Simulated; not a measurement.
# PdF6Zn, a composed functional: a self-consistent calculation at fixed positions

Program: an electronic-structure code (development build), plane waves with its own PAW datasets. The cell is a known structure type with other elements put in, at an estimated volume. It was generated, and needn't be a real material.

## Input

Lengths are in Å, energies in eV and positions fractional. Keys for the starting density, mixing and convergence are left out.

```yaml
crystal:
  lattice:
    - [2.496129, 4.323416, 0.0]
    - [-2.496129, 4.323416, 0.0]
    - [0.0, -2.882277, 4.61801]
  atoms:
    - { symbol: Pd, position: [0.0, 0.0, 0.0] }
    - { symbol: F, position: [0.234, 0.644, 0.745] }
    - { symbol: F, position: [0.867, 0.234, 0.745] }
    - { symbol: F, position: [0.644, 0.867, 0.745] }
    - { symbol: F, position: [0.766, 0.356, 0.255] }
    - { symbol: F, position: [0.133, 0.766, 0.255] }
    - { symbol: F, position: [0.356, 0.133, 0.255] }
    - { symbol: Zn, position: [0.5, 0.5, 0.5] }
kpoints:
  mp_grid: { grid: [4, 4, 4], shift: [0.0, 0.0, 0.5] }
magnetization:
  spin_polarized: false
scf:
  occupations: { method: fermi_dirac }
  lower_state_search: "off"
hamiltonian:
  pseudopotentials: { kind: paw }
  xc: { exchange: r2scan, correlation: pbesol }
basis:
  ecutwfc: 500
```

## Result

- Free energy: -15190.2044 eV per cell, -1898.7755 eV per atom (its zero depends on the PAW datasets)
- Energy extrapolated to zero smearing: -15190.2044 eV per cell
- Valence electrons: 72
- k-points at the start of the run: 12
- Spin: not polarised

Electrons near each atom are the smooth valence density's integral over a sphere (radii in Å: Pd 1.40, F 0.96, Zn 1.40). The spheres may overlap, only waves up to 11 Å⁻¹ are summed, and the values aren't ionic charges.

| Atom | Electrons |
|---|---|
| Pd 1 | 18.20 |
| F 2 | 6.77 |
| F 3 | 6.77 |
| F 4 | 6.77 |
| F 5 | 6.77 |
| F 6 | 6.77 |
| F 7 | 6.77 |
| Zn 8 | 11.86 |

Long-wave Fourier components of the smooth valence density, as its integral over the cell times exp(-iG·r), in electrons:

| h k l | d, Å | Re | Im |
|---|---|---|---|
| 0 0 1 | 4.618 | 3.25 | 0.00 |
| 0 1 0 | 4.127 | 6.02 | 0.00 |
| 1 0 0 | 4.127 | 6.02 | 0.00 |
| 1 1 -1 | 4.127 | 6.02 | 0.00 |
| 0 1 -1 | 3.668 | 28.1 | 0.00 |
| 1 0 -1 | 3.668 | 28.1 | 0.00 |
| 1 1 0 | 3.668 | 28.1 | 0.00 |
| 0 1 1 | 2.703 | 12.7 | 0.00 |
| 1 0 1 | 2.703 | 12.7 | 0.00 |
| 1 1 -2 | 2.703 | 12.7 | 0.00 |
| 1 2 -1 | 2.496 | 4.09 | 0.00 |
| 1 -1 0 | 2.496 | 4.09 | 0.00 |
| 2 1 -1 | 2.496 | 4.09 | 0.00 |
| 0 1 -2 | 2.333 | 0.02 | 0.00 |

This state isn't known to be the ground state.
